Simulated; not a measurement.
# Co4Sn4Sc4, r2SCAN: a self-consistent calculation at fixed positions

Program: an electronic-structure code (development build), plane waves with its own PAW datasets. The cell is a known structure type with other elements put in, then strained and with its atoms displaced. It was generated, and needn't be a real material.

## Input

Lengths are in Å, energies in eV and positions fractional. Keys for the starting density, mixing and convergence are left out.

```yaml
crystal:
  lattice:
    - [6.857999, 0.09792, -0.082108]
    - [0.062206, 4.384475, -0.005551]
    - [-0.085757, -0.009126, 7.318056]
  atoms:
    - { symbol: Co, position: [0.170759, 0.241284, 0.54583] }
    - { symbol: Co, position: [0.353108, 0.72405, 0.053221] }
    - { symbol: Co, position: [0.6509, 0.242976, 0.953742] }
    - { symbol: Co, position: [0.846644, 0.758869, 0.435307] }
    - { symbol: Sn, position: [0.824006, 0.231042, 0.581988] }
    - { symbol: Sn, position: [0.667659, 0.783565, 0.074981] }
    - { symbol: Sn, position: [0.312656, 0.264136, 0.923597] }
    - { symbol: Sn, position: [0.169734, 0.731079, 0.422398] }
    - { symbol: Sc, position: [0.009945, 0.271249, 0.208186] }
    - { symbol: Sc, position: [0.476189, 0.730017, 0.70141] }
    - { symbol: Sc, position: [0.516875, 0.257363, 0.282568] }
    - { symbol: Sc, position: [0.987165, 0.735632, 0.794466] }
kpoints:
  mp_grid: { grid: [3, 4, 3], shift: [0.0, 0.0, 0.5] }
magnetization:
  spin_polarized: false
scf:
  occupations: { method: fermi_dirac }
  lower_state_search: "off"
hamiltonian:
  pseudopotentials: { kind: paw }
  xc: r2scan
basis:
  ecutwfc: 500
```

## Result

- Free energy: -53243.4567 eV per cell, -4436.9547 eV per atom (its zero depends on the PAW datasets)
- Energy extrapolated to zero smearing: -53243.3196 eV per cell
- Valence electrons: 168
- k-points at the start of the run: 19
- Spin: not polarised

Electrons near each atom are the smooth valence density's integral over a sphere (radii in Å: Co 1.39, Sn 1.40, Sc 1.40). The spheres may overlap, only waves up to 11 Å⁻¹ are summed, and the values aren't ionic charges.

| Atom | Electrons |
|---|---|
| Co 1 | 17.01 |
| Co 2 | 17.22 |
| Co 3 | 17.15 |
| Co 4 | 17.08 |
| Sn 5 | 12.64 |
| Sn 6 | 12.91 |
| Sn 7 | 12.74 |
| Sn 8 | 12.81 |
| Sc 9 | 9.49 |
| Sc 10 | 9.46 |
| Sc 11 | 9.54 |
| Sc 12 | 9.45 |

Long-wave Fourier components of the smooth valence density, as its integral over the cell times exp(-iG·r), in electrons:

| h k l | d, Å | Re | Im |
|---|---|---|---|
| 0 0 1 | 7.316 | 1.02 | -2.37 |
| 1 0 0 | 6.854 | -1.45 | -1.37 |
| 1 0 -1 | 5.062 | -43.1 | 1.63 |
| 1 0 1 | 4.944 | -39.2 | 1.22 |
| 0 1 0 | 4.383 | -2.06 | -0.43 |
| 0 1 -1 | 3.763 | -9.57 | -1.01 |
| 0 1 1 | 3.757 | 5.46 | -0.23 |
| 1 1 0 | 3.741 | 0.06 | 7.62 |
| 0 0 2 | 3.658 | 39.7 | 0.27 |
| 1 -1 0 | 3.646 | 1.37 | 6.32 |
| 2 0 0 | 3.427 | -14.3 | 0.62 |
| 1 1 -1 | 3.351 | 10.5 | -0.73 |
| 1 1 1 | 3.312 | 13.7 | 3.16 |
| 1 -1 -1 | 3.277 | -15.0 | 3.43 |

This state isn't known to be the ground state.
